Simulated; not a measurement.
# Pt4CdAl, a composed functional: a self-consistent calculation at fixed positions

Program: an electronic-structure code (development build), plane waves with its own PAW datasets. The cell is disordered. It was generated, and needn't be a real material.

## Input

Lengths are in Å, energies in eV and positions fractional. Keys for the starting density, mixing and convergence are left out.

```yaml
crystal:
  lattice:
    - [4.87205, 0.12712, 0.070335]
    - [-0.497805, 4.988398, -0.208348]
    - [-0.033133, -0.039124, 4.338065]
  atoms:
    - { symbol: Pt, position: [0.908891, 0.045923, 0.871536] }
    - { symbol: Pt, position: [0.22619, 0.653967, 0.746303] }
    - { symbol: Cd, position: [0.550603, 0.820625, 0.262993] }
    - { symbol: Pt, position: [0.236082, 0.362081, 0.231288] }
    - { symbol: Pt, position: [0.419492, 0.157725, 0.723359] }
    - { symbol: Al, position: [0.740053, 0.357257, 0.327077] }
kpoints:
  mp_grid: { grid: [4, 4, 4], shift: [0.5, 0.0, 0.5] }
magnetization:
  spin_polarized: false
scf:
  occupations: { method: fermi_dirac }
  lower_state_search: "off"
hamiltonian:
  pseudopotentials: { kind: paw }
  xc: { exchange: { pbe: 0.82, rpbe: 0.18 }, correlation: pbe }
basis:
  ecutwfc: 420
```

## Result

- Free energy: -58895.7987 eV per cell, -9815.9664 eV per atom (its zero depends on the PAW datasets)
- Energy extrapolated to zero smearing: -58895.7338 eV per cell
- Valence electrons: 95
- k-points at the start of the run: 32
- Spin: not polarised

Electrons near each atom are the smooth valence density's integral over a sphere (radii in Å: Pt 1.40, Cd 1.40, Al 1.40). The spheres may overlap, only waves up to 11 Å⁻¹ are summed, and the values aren't ionic charges.

| Atom | Electrons |
|---|---|
| Pt 1 | 17.10 |
| Pt 2 | 17.06 |
| Cd 3 | 19.02 |
| Pt 4 | 17.33 |
| Pt 5 | 17.31 |
| Al 6 | 2.37 |

Long-wave Fourier components of the smooth valence density, as its integral over the cell times exp(-iG·r), in electrons:

| h k l | d, Å | Re | Im |
|---|---|---|---|
| 0 1 0 | 4.998 | 10.6 | -1.59 |
| 1 0 0 | 4.861 | -13.1 | -21.4 |
| 0 0 1 | 4.333 | 6.71 | 6.57 |
| 1 -1 0 | 3.620 | 2.22 | 25.8 |
| 1 1 0 | 3.363 | -9.39 | 13.2 |
| 0 1 -1 | 3.357 | -0.13 | -12.5 |
| 1 0 1 | 3.239 | 15.5 | 14.7 |
| 1 0 -1 | 3.230 | 3.78 | -7.45 |
| 0 1 1 | 3.197 | 11.3 | 6.63 |
| 1 -1 1 | 2.832 | 25.8 | -3.56 |
| 1 -1 -1 | 2.728 | -13.4 | 16.7 |
| 1 1 -1 | 2.698 | 23.9 | -19.1 |
| 1 1 1 | 2.617 | -8.82 | 23.3 |
| 0 2 0 | 2.499 | -8.17 | -3.46 |

This state isn't known to be the ground state.
